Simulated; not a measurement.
# Br6Cr2Cs2Cl, r2SCAN: a self-consistent calculation at fixed positions

Program: an electronic-structure code (development build), plane waves with its own PAW datasets. The cell is a crystal's, with a point defect. It was generated, and needn't be a real material.

## Input

Lengths are in Å, energies in eV and positions fractional. Keys for the starting density, mixing and convergence are left out.

```yaml
crystal:
  lattice:
    - [3.865075, 6.695782, -0.001719]
    - [-3.857466, 6.691389, -0.003828]
    - [0.001808, -0.002746, 6.623881]
  atoms:
    - { symbol: Br, position: [0.153348, 0.669696, 0.276677] }
    - { symbol: Br, position: [0.310507, 0.863653, 0.722333] }
    - { symbol: Br, position: [0.155967, 0.146534, 0.282179] }
    - { symbol: Br, position: [0.831268, 0.347563, 0.767417] }
    - { symbol: Br, position: [0.685816, 0.15842, 0.257575] }
    - { symbol: Br, position: [0.851984, 0.806386, 0.802575] }
    - { symbol: Cr, position: [0.994686, 0.015101, 0.021666] }
    - { symbol: Cr, position: [0.02203, 0.96576, 0.521134] }
    - { symbol: Cs, position: [0.313998, 0.35341, 0.730295] }
    - { symbol: Cs, position: [0.670453, 0.65596, 0.255686] }
    - { symbol: Cl, position: [0.639049, 0.641572, 0.776654] }
kpoints:
  mp_grid: { grid: [3, 3, 3], shift: [0.0, 0.0, 0.5] }
magnetization:
  spin_polarized: false
scf:
  occupations: { method: fermi_dirac, width: 0.0548 }
  lower_state_search: "off"
hamiltonian:
  pseudopotentials: { kind: paw }
  xc: r2scan
total_charge: 1
basis:
  ecutwfc: 500
```

## Result

- Free energy: -35986.3819 eV per cell, -3271.4893 eV per atom (its zero depends on the PAW datasets)
- Energy extrapolated to zero smearing: -35986.2925 eV per cell
- Valence electrons: 94
- k-points at the start of the run: 14
- Spin: not polarised

Electrons near each atom are the smooth valence density's integral over a sphere (radii in Å: Br 1.40, Cr 1.40, Cs 1.40, Cl 1.28). The spheres may overlap, only waves up to 11 Å⁻¹ are summed, and the values aren't ionic charges.

| Atom | Electrons |
|---|---|
| Br 1 | 6.07 |
| Br 2 | 6.26 |
| Br 3 | 6.08 |
| Br 4 | 6.41 |
| Br 5 | 6.06 |
| Br 6 | 6.10 |
| Cr 7 | 12.77 |
| Cr 8 | 12.92 |
| Cs 9 | 6.66 |
| Cs 10 | 6.67 |
| Cl 11 | 6.61 |

Long-wave Fourier components of the smooth valence density, as its integral over the cell times exp(-iG·r), in electrons:

| h k l | d, Å | Re | Im |
|---|---|---|---|
| 1 1 0 | 6.694 | 23.4 | -6.65 |
| 1 0 0 | 6.693 | 23.8 | 3.06 |
| 0 1 0 | 6.686 | 19.6 | 7.14 |
| 0 0 1 | 6.624 | -1.01 | 5.36 |
| 1 1 -1 | 4.710 | -4.62 | 1.57 |
| 1 0 1 | 4.708 | -0.23 | 3.98 |
| 1 0 -1 | 4.708 | 1.24 | 9.86 |
| 0 1 -1 | 4.708 | 2.91 | 2.93 |
| 1 1 1 | 4.706 | 2.75 | -3.96 |
| 0 1 1 | 4.704 | -3.77 | -6.52 |
| 2 1 0 | 3.866 | 25.9 | 1.74 |
| 1 2 0 | 3.862 | 25.5 | 0.70 |
| 1 -1 0 | 3.861 | 25.8 | -4.46 |
| 2 2 0 | 3.347 | 0.48 | 0.99 |

This state isn't known to be the ground state.
